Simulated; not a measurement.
# DyRu3B2, LDA: a self-consistent calculation at fixed positions

Program: an electronic-structure code (development build), plane waves with its own PAW datasets. The cell is strained, with displaced atoms. It was generated, and needn't be a real material.

## Input

Lengths are in Å, energies in eV and positions fractional. Keys for the starting density, mixing and convergence are left out.

```yaml
crystal:
  lattice:
    - [5.609133, -0.039333, -0.182027]
    - [-2.83863, 4.922116, 0.146953]
    - [-0.099924, 0.035458, 3.128071]
  atoms:
    - { symbol: Dy, position: [0.976588, 0.970504, 0.973401] }
    - { symbol: Ru, position: [0.505312, 0.017806, 0.422274] }
    - { symbol: Ru, position: [0.48419, 0.512949, 0.413927] }
    - { symbol: Ru, position: [0.961481, 0.50654, 0.492754] }
    - { symbol: B, position: [0.306656, 0.687759, 0.976063] }
    - { symbol: B, position: [0.659212, 0.328524, 0.936048] }
kpoints:
  mp_grid: { grid: [4, 4, 6], shift: [0.0, 0.0, 0.0] }
magnetization:
  spin_polarized: false
scf:
  occupations: { method: fermi_dirac, width: 0.0325 }
  lower_state_search: "off"
hamiltonian:
  pseudopotentials: { kind: paw }
  xc: lda
basis:
  ecutwfc: 420
```

## Result

- Free energy: -27962.6009 eV per cell, -4660.4335 eV per atom (its zero depends on the PAW datasets)
- Energy extrapolated to zero smearing: -27962.5251 eV per cell
- Valence electrons: 74
- k-points at the start of the run: 52
- Spin: not polarised

Electrons near each atom are the smooth valence density's integral over a sphere (radii in Å: Dy 1.40, Ru 1.40, B 1.15). The spheres may overlap, only waves up to 11 Å⁻¹ are summed, and the values aren't ionic charges.

| Atom | Electrons |
|---|---|
| Dy 1 | 17.95 |
| Ru 2 | 15.37 |
| Ru 3 | 15.21 |
| Ru 4 | 15.41 |
| B 5 | 2.90 |
| B 6 | 3.07 |

Long-wave Fourier components of the smooth valence density, as its integral over the cell times exp(-iG·r), in electrons:

| h k l | d, Å | Re | Im |
|---|---|---|---|
| 0 1 0 | 4.901 | 1.08 | 3.27 |
| 1 -1 0 | 4.890 | 0.94 | -3.40 |
| 1 0 0 | 4.836 | 0.83 | 4.47 |
| 0 0 1 | 3.123 | -11.7 | -7.36 |
| 1 -2 0 | 2.838 | 4.91 | -3.47 |
| 1 1 0 | 2.807 | 4.87 | 3.72 |
| 2 -1 0 | 2.800 | 6.63 | -4.75 |
| 1 -1 -1 | 2.716 | 18.2 | -0.52 |
| 1 0 -1 | 2.678 | 17.7 | -9.83 |
| 0 1 1 | 2.660 | 18.4 | 4.46 |
| 0 1 -1 | 2.608 | 18.4 | -0.28 |
| 1 0 1 | 2.572 | 15.6 | 9.25 |
| 1 -1 1 | 2.555 | 18.6 | 2.62 |
| 0 2 0 | 2.451 | 31.7 | 0.40 |

This state isn't known to be the ground state.
